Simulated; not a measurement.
# Sn2Cd2S8Li4, PBE: a self-consistent calculation at fixed positions

Program: an electronic-structure code (development build), plane waves with its own PAW datasets. The cell is disordered. It was generated, and needn't be a real material.

## Input

Lengths are in Å, energies in eV and positions fractional. Keys for the starting density, mixing and convergence are left out.

```yaml
crystal:
  lattice:
    - [7.837428, 1.275516, 0.047097]
    - [0.843163, 6.941606, -0.879404]
    - [0.687029, 1.874223, 6.567511]
  atoms:
    - { symbol: Sn, position: [0.900956, 0.925584, 0.737739] }
    - { symbol: Sn, position: [0.231899, 0.415437, 0.332277] }
    - { symbol: Cd, position: [0.837109, 0.850894, 0.308582] }
    - { symbol: Cd, position: [0.863748, 0.318944, 0.357561] }
    - { symbol: S, position: [0.55727, 0.091016, 0.569881] }
    - { symbol: S, position: [0.708528, 0.651044, 0.678609] }
    - { symbol: S, position: [0.654078, 0.299141, 0.799443] }
    - { symbol: S, position: [0.966674, 0.21022, 0.955671] }
    - { symbol: S, position: [0.58634, 0.22384, 0.186806] }
    - { symbol: S, position: [0.052852, 0.509205, 0.714526] }
    - { symbol: S, position: [0.38421, 0.619207, 0.80459] }
    - { symbol: S, position: [0.504968, 0.638939, 0.401994] }
    - { symbol: Li, position: [0.206799, 0.878801, 0.132929] }
    - { symbol: Li, position: [0.584337, 0.846297, 0.014357] }
    - { symbol: Li, position: [0.321113, 0.224505, 0.902649] }
    - { symbol: Li, position: [0.255015, 0.974442, 0.531681] }
kpoints:
  mp_grid: { grid: [3, 3, 3], shift: [0.5, 0.5, 0.0] }
magnetization:
  spin_polarized: false
scf:
  occupations: { method: fermi_dirac }
  lower_state_search: "off"
hamiltonian:
  pseudopotentials: { kind: paw }
  xc: pbe
basis:
  ecutwfc: 420
```

## Result

- Free energy: -36591.2945 eV per cell, -2286.9559 eV per atom (its zero depends on the PAW datasets)
- Energy extrapolated to zero smearing: -36591.1405 eV per cell
- Valence electrons: 128
- k-points at the start of the run: 14
- Spin: not polarised

Electrons near each atom are the smooth valence density's integral over a sphere (radii in Å: Sn 1.40, Cd 1.40, S 1.32, Li 1.40). The spheres may overlap, only waves up to 11 Å⁻¹ are summed, and the values aren't ionic charges.

| Atom | Electrons |
|---|---|
| Sn 1 | 12.07 |
| Sn 2 | 11.99 |
| Cd 3 | 18.59 |
| Cd 4 | 18.53 |
| S 5 | 5.11 |
| S 6 | 5.07 |
| S 7 | 5.04 |
| S 8 | 5.09 |
| S 9 | 5.08 |
| S 10 | 5.06 |
| S 11 | 5.03 |
| S 12 | 5.05 |
| Li 13 | 2.38 |
| Li 14 | 2.40 |
| Li 15 | 2.43 |
| Li 16 | 2.40 |

Long-wave Fourier components of the smooth valence density, as the integral over the cell of the density times exp(-iG·r), in electrons:

| h k l | d, Å | Re | Im |
|---|---|---|---|
| 1 0 0 | 7.587 | 17.8 | 28.6 |
| 0 0 1 | 6.733 | -23.1 | -14.7 |
| 0 1 0 | 6.720 | -0.59 | -6.48 |
| 1 1 0 | 5.832 | 2.81 | 15.7 |
| 1 0 1 | 5.334 | 0.02 | -16.2 |
| 0 1 1 | 5.090 | -2.66 | 5.03 |
| 1 1 1 | 4.905 | 6.84 | 5.71 |
| 1 0 -1 | 4.783 | -11.8 | -2.33 |
| 1 -1 0 | 4.489 | 9.44 | 18.2 |
| 0 1 -1 | 4.481 | 14.1 | -5.73 |
| 1 1 -1 | 4.037 | 3.61 | -7.25 |
| 2 0 0 | 3.794 | -9.12 | 26.7 |
| 1 -1 -1 | 3.770 | -7.13 | -6.22 |
| 2 1 0 | 3.742 | -0.65 | 8.39 |

This state isn't known to be the ground state.
